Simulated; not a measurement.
# Ni, PBEsol: a self-consistent calculation at fixed positions

Program: an electronic-structure code (development build), plane waves with its own PAW datasets. The system is an isolated atom, molecule or cluster in a periodic box.

## Input

Lengths are in Å, energies in eV and positions fractional. Keys for the starting density, mixing and convergence are left out.

```yaml
crystal:
  lattice:
    - [10.540072, 0.0, 0.0]
    - [0.0, 10.943506, 0.0]
    - [0.0, 0.0, 10.768854]
  atoms:
    - { symbol: Ni, position: [0.5, 0.5, 0.5], spin: 2.0 }
kpoints:
  mp_grid: { grid: [1, 1, 1], shift: [0.0, 0.0, 0.0] }
magnetization:
  spin_polarized: true
scf:
  occupations: { method: gaussian, width: 0.0886 }
hamiltonian:
  pseudopotentials: { kind: paw }
  xc: pbesol
basis:
  ecutwfc: 420
```

## Result

- Free energy: -5799.5452 eV per cell, -5799.5452 eV per atom (its zero depends on the PAW datasets)
- Energy extrapolated to zero smearing: -5799.5208 eV per cell
- Valence electrons: 18
- k-points at the start of the run: 1
- Spin: collinear
- Total spin moment of the cell: about 2.0 μB

Electrons near each atom are the smooth valence density's integral over a sphere (radii in Å: Ni 1.38). The spheres may overlap, only waves up to 11 Å⁻¹ are summed, and the values aren't ionic charges. The spin moments are the program's own, from other spheres that don't overlap.

| Atom | Electrons | Spin moment, μB |
|---|---|---|
| Ni 1 | 16.82 | 2.00 |

Long-wave Fourier components of the smooth valence density, as its integral over the cell times exp(-iG·r), in electrons:

| h k l | d, Å | Re | Im |
|---|---|---|---|
| 0 1 0 | 10.944 | -17.5 | 0.00 |
| 0 0 1 | 10.769 | -17.5 | 0.00 |
| 1 0 0 | 10.540 | -17.5 | 0.00 |
| 0 1 1 | 7.676 | 17.1 | 0.00 |
| 0 1 -1 | 7.676 | 17.1 | 0.00 |
| 1 1 0 | 7.592 | 17.1 | 0.00 |
| 1 -1 0 | 7.592 | 17.1 | 0.00 |
| 1 0 1 | 7.532 | 17.0 | 0.00 |
| 1 0 -1 | 7.532 | 17.0 | 0.00 |
| 1 1 1 | 6.205 | -16.6 | 0.00 |
| 1 1 -1 | 6.205 | -16.6 | 0.00 |
| 1 -1 1 | 6.205 | -16.6 | 0.00 |
| 1 -1 -1 | 6.205 | -16.6 | 0.00 |
| 0 2 0 | 5.472 | 16.3 | 0.00 |

This state isn't known to be the ground state.
